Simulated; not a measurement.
# Sr2Se2O6, a composed functional: a self-consistent calculation at fixed positions

Program: an electronic-structure code (development build), plane waves with its own PAW datasets. The cell matches entry 2213989 of the Crystallography Open Database, at 1.038 times its volume per atom.

## Input

Lengths are in Å, energies in eV and positions fractional. Keys for the starting density, mixing and convergence are left out.

```yaml
crystal:
  lattice:
    - [6.651788, 0.0, 0.0]
    - [0.0, 5.542887, 0.0]
    - [-1.350201, 0.0, 4.303485]
  atoms:
    - { symbol: Sr, position: [0.7016, 0.25, 0.3473] }
    - { symbol: Sr, position: [0.2984, 0.75, 0.6527] }
    - { symbol: Se, position: [0.1566, 0.25, 0.0639] }
    - { symbol: Se, position: [0.8434, 0.75, 0.9361] }
    - { symbol: O, position: [0.1081, 0.25, 0.6735] }
    - { symbol: O, position: [0.8919, 0.75, 0.3265] }
    - { symbol: O, position: [0.3287, 0.4855, 0.1743] }
    - { symbol: O, position: [0.6713, 0.9855, 0.8257] }
    - { symbol: O, position: [0.6713, 0.5145, 0.8257] }
    - { symbol: O, position: [0.3287, 0.0145, 0.1743] }
kpoints:
  mp_grid: { grid: [2, 2, 3], shift: [0, 0, 0] }
magnetization:
  spin_polarized: false
scf:
  occupations: { method: fermi_dirac }
hamiltonian:
  pseudopotentials: { kind: paw }
  xc:
    exchange: pbe
    correlation: pbe
    exx: { coeff: 0.453, omega: 0.303 }
basis:
  ecutwfc: 420
```

## Result

The hybrid ran on the mesh above. Its free energy and density were then corrected to a 3×3×4 mesh, by adding the change that a PBE run showed between the two meshes.

- Free energy: -21447.0819 eV per cell, -2144.7082 eV per atom (its zero depends on the PAW datasets)
- Valence electrons: 88
- k-points at the start of the run: 8
- Spin: not polarised

Electrons near each atom are the smooth valence density's integral over a sphere (radii in Å: Sr 1.40, Se 1.40, O 0.95). The spheres may overlap, only waves up to 11 Å⁻¹ are summed, and the values aren't ionic charges.

| Atom | Electrons |
|---|---|
| Sr 1 | 7.95 |
| Sr 2 | 7.95 |
| Se 3 | 16.81 |
| Se 4 | 16.81 |
| O 5 | 5.81 |
| O 6 | 5.81 |
| O 7 | 5.81 |
| O 8 | 5.81 |
| O 9 | 5.81 |
| O 10 | 5.81 |

Long-wave Fourier components of the smooth valence density, as its integral over the cell times exp(-iG·r), in electrons:

| h k l | d, Å | Re | Im |
|---|---|---|---|
| 1 0 0 | 6.347 | 9.01 | 0.00 |
| 0 0 1 | 4.303 | 20.7 | 0.00 |
| 1 0 -1 | 4.192 | 15.5 | 0.00 |
| 1 1 0 | 4.175 | -17.0 | 0.00 |
| 1 -1 0 | 4.175 | 17.0 | 0.00 |
| 0 1 1 | 3.399 | -10.6 | 0.00 |
| 0 1 -1 | 3.399 | 10.6 | 0.00 |
| 1 1 -1 | 3.344 | -25.8 | 0.00 |
| 1 -1 -1 | 3.344 | 25.8 | 0.00 |
| 2 0 0 | 3.173 | -24.7 | 0.00 |
| 1 0 1 | 3.151 | -3.55 | 0.00 |
| 2 0 -1 | 3.023 | -17.8 | 0.00 |
| 0 2 0 | 2.771 | -20.3 | 0.00 |
| 2 1 0 | 2.754 | -30.3 | 0.00 |

This state isn't known to be the ground state.
